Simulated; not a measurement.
# Br4Cu4Se4Zn3Rh, LDA: a self-consistent calculation at fixed positions

Program: an electronic-structure code (development build), plane waves with its own PAW datasets. The cell is a crystal's, with a point defect. It was generated, and needn't be a real material.

## Input

Lengths are in Å, energies in eV and positions fractional. Keys for the starting density, mixing and convergence are left out.

```yaml
crystal:
  lattice:
    - [9.820899, 0.142714, -0.058807]
    - [0.060326, 4.210459, -0.007155]
    - [-0.053359, -0.015358, 9.184166]
  atoms:
    - { symbol: Br, position: [0.230406, 0.998979, 0.478717] }
    - { symbol: Br, position: [0.759437, 0.974462, 0.526761] }
    - { symbol: Cu, position: [0.086112, 0.027475, 0.223164] }
    - { symbol: Cu, position: [0.415781, 0.964424, 0.240308] }
    - { symbol: Cu, position: [0.593581, 0.97182, 0.779801] }
    - { symbol: Cu, position: [0.913898, 0.98115, 0.79059] }
    - { symbol: Br, position: [0.246488, 0.019893, 0.017152] }
    - { symbol: Br, position: [0.757475, 0.018243, 0.987201] }
    - { symbol: Se, position: [0.010875, 0.493524, 0.747193] }
    - { symbol: Se, position: [0.498708, 0.488125, 0.776322] }
    - { symbol: Se, position: [0.514649, 0.46809, 0.203116] }
    - { symbol: Se, position: [0.987384, 0.454114, 0.242914] }
    - { symbol: Zn, position: [0.254051, 0.484748, 0.764988] }
    - { symbol: Zn, position: [0.750604, 0.521217, 0.217995] }
    - { symbol: Rh, position: [0.98599, 0.514859, 0.485636] }
    - { symbol: Zn, position: [0.493235, 0.507436, 0.495267] }
kpoints:
  mp_grid: { grid: [2, 4, 2], shift: [0.5, 0.0, 0.0] }
magnetization:
  spin_polarized: false
scf:
  occupations: { method: fermi_dirac, width: 0.0337 }
  lower_state_search: "off"
hamiltonian:
  pseudopotentials: { kind: paw }
  xc: lda
total_charge: 1
basis:
  ecutwfc: 420
```

## Result

- Free energy: -74555.2021 eV per cell, -4659.7001 eV per atom (its zero depends on the PAW datasets)
- Energy extrapolated to zero smearing: -74555.1713 eV per cell
- Valence electrons: 220
- k-points at the start of the run: 8
- Spin: not polarised

Electrons near each atom are the smooth valence density's integral over a sphere (radii in Å: Br 1.40, Cu 1.40, Se 1.40, Zn 1.40, Rh 1.40). The spheres may overlap, only waves up to 11 Å⁻¹ are summed, and the values aren't ionic charges.

| Atom | Electrons |
|---|---|
| Br 1 | 5.90 |
| Br 2 | 5.89 |
| Cu 3 | 18.73 |
| Cu 4 | 18.42 |
| Cu 5 | 18.54 |
| Cu 6 | 18.52 |
| Br 7 | 6.02 |
| Br 8 | 6.04 |
| Se 9 | 15.17 |
| Se 10 | 15.08 |
| Se 11 | 15.02 |
| Se 12 | 15.58 |
| Zn 13 | 11.02 |
| Zn 14 | 11.15 |
| Rh 15 | 16.08 |
| Zn 16 | 10.82 |

Long-wave Fourier components of the smooth valence density, as its integral over the cell times exp(-iG·r), in electrons:

| h k l | d, Å | Re | Im |
|---|---|---|---|
| 1 0 0 | 9.817 | 6.40 | 3.33 |
| 0 0 1 | 9.184 | -4.28 | -1.72 |
| 1 0 -1 | 6.746 | 5.77 | 4.06 |
| 1 0 1 | 6.668 | -22.7 | 1.41 |
| 2 0 0 | 4.909 | 68.5 | 0.70 |
| 0 0 2 | 4.592 | -89.6 | 2.43 |
| 2 0 -1 | 4.350 | -16.6 | -0.58 |
| 2 0 1 | 4.308 | -13.1 | -6.53 |
| 0 1 0 | 4.209 | -10.9 | -0.36 |
| 1 0 -2 | 4.178 | 7.20 | -1.53 |
| 1 0 2 | 4.141 | -1.06 | 2.66 |
| 1 1 0 | 3.910 | -5.85 | -6.97 |
| 0 1 -1 | 3.831 | 30.0 | -3.23 |
| 1 -1 0 | 3.829 | 3.36 | 5.15 |

This state isn't known to be the ground state.
